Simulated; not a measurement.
# VNi3, r2SCAN: a self-consistent calculation at fixed positions

Program: an electronic-structure code (development build), plane waves with its own PAW datasets. The cell is a known structure type with other elements put in, at an estimated volume. It was generated, and needn't be a real material.

## Input

Lengths are in Å, energies in eV and positions fractional. Keys for the starting density, mixing and convergence are left out.

```yaml
crystal:
  lattice:
    - [3.569245, 0.0, 0.0]
    - [0.0, 3.569245, 0.0]
    - [0.0, 0.0, 3.569245]
  atoms:
    - { symbol: V, position: [0.0, 0.0, 0.0] }
    - { symbol: Ni, position: [0.0, 0.5, 0.5] }
    - { symbol: Ni, position: [0.5, 0.0, 0.5] }
    - { symbol: Ni, position: [0.5, 0.5, 0.0] }
kpoints:
  mp_grid: { grid: [5, 5, 5], shift: [0.0, 0.0, 0.0] }
magnetization:
  spin_polarized: false
scf:
  occupations: { method: fermi_dirac }
  lower_state_search: "off"
hamiltonian:
  pseudopotentials: { kind: paw }
  xc: r2scan
basis:
  ecutwfc: 500
```

## Result

- Free energy: -20453.4746 eV per cell, -5113.3687 eV per atom (its zero depends on the PAW datasets)
- Energy extrapolated to zero smearing: -20453.3736 eV per cell
- Valence electrons: 67
- k-points at the start of the run: 10
- Spin: not polarised

Electrons near each atom are the smooth valence density's integral over a sphere (radii in Å: V 1.40, Ni 1.38). The spheres may overlap, only waves up to 11 Å⁻¹ are summed, and the values aren't ionic charges.

| Atom | Electrons |
|---|---|
| V 1 | 12.45 |
| Ni 2 | 18.03 |
| Ni 3 | 18.03 |
| Ni 4 | 18.03 |

Long-wave Fourier components of the smooth valence density, as the integral over the cell of the density times exp(-iG·r), in electrons:

| h k l | d, Å | Re | Im |
|---|---|---|---|
| 0 0 1 | 3.569 | -5.38 | 0.00 |
| 0 1 0 | 3.569 | -5.38 | 0.00 |
| 1 0 0 | 3.569 | -5.38 | 0.00 |
| 0 1 1 | 2.524 | -5.21 | 0.00 |
| 0 1 -1 | 2.524 | -5.21 | 0.00 |
| 1 0 1 | 2.524 | -5.21 | 0.00 |
| 1 0 -1 | 2.524 | -5.21 | 0.00 |
| 1 1 0 | 2.524 | -5.21 | 0.00 |
| 1 -1 0 | 2.524 | -5.21 | 0.00 |
| 1 1 1 | 2.061 | 37.9 | 0.00 |
| 1 1 -1 | 2.061 | 37.9 | 0.00 |
| 1 -1 1 | 2.061 | 37.9 | 0.00 |
| 1 -1 -1 | 2.061 | 37.9 | 0.00 |
| 0 0 2 | 1.785 | 33.2 | 0.00 |

This state isn't known to be the ground state. Spin polarisation was switched off, and a magnetic state may lie much lower.
